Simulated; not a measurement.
# HgBe2Cl2, r2SCAN: a self-consistent calculation at fixed positions

Program: an electronic-structure code (development build), plane waves with its own PAW datasets. The cell is a known structure type with other elements put in, then strained and with its atoms displaced. It was generated, and needn't be a real material.

## Input

Lengths are in Å, energies in eV and positions fractional. Keys for the starting density, mixing and convergence are left out.

```yaml
crystal:
  lattice:
    - [4.005212, 4.063866, -0.042925]
    - [4.090163, -4.148817, 0.005713]
    - [0.018606, 0.024319, -4.037404]
  atoms:
    - { symbol: Hg, position: [0.039358, 0.036567, 0.004854] }
    - { symbol: Be, position: [0.271782, 0.735584, 0.997968] }
    - { symbol: Be, position: [0.739329, 0.243029, 0.987316] }
    - { symbol: Cl, position: [0.214921, 0.277925, 0.535907] }
    - { symbol: Cl, position: [0.711112, 0.774658, 0.585208] }
kpoints:
  mp_grid: { grid: [3, 3, 5], shift: [0.5, 0.5, 0.5] }
magnetization:
  spin_polarized: false
scf:
  occupations: { method: fermi_dirac }
  lower_state_search: "off"
hamiltonian:
  pseudopotentials: { kind: paw }
  xc: r2scan
basis:
  ecutwfc: 500
```

## Result

- Free energy: -16178.3328 eV per cell, -3235.6666 eV per atom (its zero depends on the PAW datasets)
- Energy extrapolated to zero smearing: -16178.3323 eV per cell
- Valence electrons: 38
- k-points at the start of the run: 23
- Spin: not polarised

Electrons near each atom are the smooth valence density's integral over a sphere (radii in Å: Hg 1.40, Be 1.31, Cl 1.28). The spheres may overlap, only waves up to 11 Å⁻¹ are summed, and the values aren't ionic charges.

| Atom | Electrons |
|---|---|
| Hg 1 | 18.79 |
| Be 2 | 1.22 |
| Be 3 | 1.41 |
| Cl 4 | 6.19 |
| Cl 5 | 6.12 |

Long-wave Fourier components of the smooth valence density, as its integral over the cell times exp(-iG·r), in electrons:

| h k l | d, Å | Re | Im |
|---|---|---|---|
| 0 1 0 | 5.825 | 16.9 | -3.84 |
| 1 0 0 | 5.705 | 16.5 | -4.15 |
| 1 -1 0 | 4.105 | 22.8 | 3.65 |
| 1 1 0 | 4.047 | 5.29 | -7.65 |
| 0 0 1 | 4.037 | 7.74 | 3.11 |
| 0 1 -1 | 3.321 | 14.8 | -2.32 |
| 1 0 1 | 3.319 | 12.0 | -3.54 |
| 0 1 1 | 3.315 | 12.3 | -2.89 |
| 1 0 -1 | 3.272 | 14.3 | -2.02 |
| 0 2 0 | 2.913 | 3.92 | -3.15 |
| 1 -1 1 | 2.896 | 4.84 | -0.63 |
| 1 1 1 | 2.872 | 17.5 | -7.95 |
| 1 -1 -1 | 2.861 | 6.81 | -4.35 |
| 2 0 0 | 2.852 | 4.13 | -8.44 |

This state isn't known to be the ground state.
